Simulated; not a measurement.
# S4InPAg2Ga2Se4, r2SCAN: a self-consistent calculation at fixed positions

Program: an electronic-structure code (development build), plane waves with its own PAW datasets. The cell is a stack of two films. It was generated, and needn't be a real material.

## Input

Lengths are in Å, energies in eV and positions fractional. Keys for the starting density, mixing and convergence are left out.

```yaml
crystal:
  lattice:
    - [5.808418, 0.091407, 0.058559]
    - [-0.091407, -6.107699, 0.048686]
    - [0.111076, -0.092348, 11.204351]
  atoms:
    - { symbol: S, position: [0.062795, 0.539471, 0.24244] }
    - { symbol: S, position: [0.518495, 0.519598, 0.047088] }
    - { symbol: S, position: [0.401841, 0.090322, 0.220183] }
    - { symbol: S, position: [0.031153, 0.107772, 0.063354] }
    - { symbol: In, position: [0.791846, 0.29561, 0.319508] }
    - { symbol: P, position: [0.25288, 0.377349, 0.155222] }
    - { symbol: Ag, position: [0.018004, 0.841847, 0.744639] }
    - { symbol: Ag, position: [0.024992, 0.34288, 0.477355] }
    - { symbol: Ga, position: [0.435168, 0.349262, 0.757932] }
    - { symbol: Ga, position: [0.487268, 0.874687, 0.515811] }
    - { symbol: Se, position: [0.237447, 0.078243, 0.631456] }
    - { symbol: Se, position: [0.246373, 0.593839, 0.884802] }
    - { symbol: Se, position: [0.70672, 0.57057, 0.625553] }
    - { symbol: Se, position: [0.737641, 0.117344, 0.873849] }
kpoints:
  mp_grid: { grid: [3, 3, 2], shift: [0.5, 0.5, 0.0] }
magnetization:
  spin_polarized: false
scf:
  occupations: { method: fermi_dirac, width: 0.0187 }
  lower_state_search: "off"
hamiltonian:
  pseudopotentials: { kind: paw }
  xc: r2scan
basis:
  ecutwfc: 500
```

## Result

- Free energy: -54691.7450 eV per cell, -3906.5532 eV per atom (its zero depends on the PAW datasets)
- Energy extrapolated to zero smearing: -54691.7447 eV per cell
- Valence electrons: 170
- k-points at the start of the run: 10
- Spin: not polarised

Electrons near each atom are the smooth valence density's integral over a sphere (radii in Å: S 1.32, In 1.40, P 1.39, Ag 1.40, Ga 1.40, Se 1.40). The spheres may overlap, only waves up to 11 Å⁻¹ are summed, and the values aren't ionic charges.

| Atom | Electrons |
|---|---|
| S 1 | 5.89 |
| S 2 | 5.26 |
| S 3 | 5.27 |
| S 4 | 5.05 |
| In 5 | 11.69 |
| P 6 | 5.65 |
| Ag 7 | 18.17 |
| Ag 8 | 18.12 |
| Ga 9 | 11.99 |
| Ga 10 | 11.81 |
| Se 11 | 15.34 |
| Se 12 | 14.97 |
| Se 13 | 15.01 |
| Se 14 | 14.78 |

Long-wave Fourier components of the smooth valence density, as its integral over the cell times exp(-iG·r), in electrons:

| h k l | d, Å | Re | Im |
|---|---|---|---|
| 0 0 1 | 11.201 | -20.2 | 43.2 |
| 0 1 0 | 6.105 | -7.46 | -20.6 |
| 1 0 0 | 5.806 | 11.0 | -8.54 |
| 0 0 2 | 5.601 | -10.5 | -0.77 |
| 0 1 1 | 5.398 | -19.8 | 14.1 |
| 0 1 -1 | 5.323 | 17.7 | -4.86 |
| 1 0 1 | 5.198 | 1.20 | -7.73 |
| 1 0 -1 | 5.112 | -14.1 | -1.42 |
| 1 -1 0 | 4.274 | -5.56 | 1.08 |
| 0 1 2 | 4.162 | 7.71 | -8.19 |
| 1 1 0 | 4.143 | 7.57 | -5.71 |
| 0 1 -2 | 4.093 | -13.9 | 5.13 |
| 1 0 2 | 4.072 | -14.3 | 8.71 |
| 1 -1 1 | 3.997 | 23.2 | 34.8 |

This state isn't known to be the ground state.
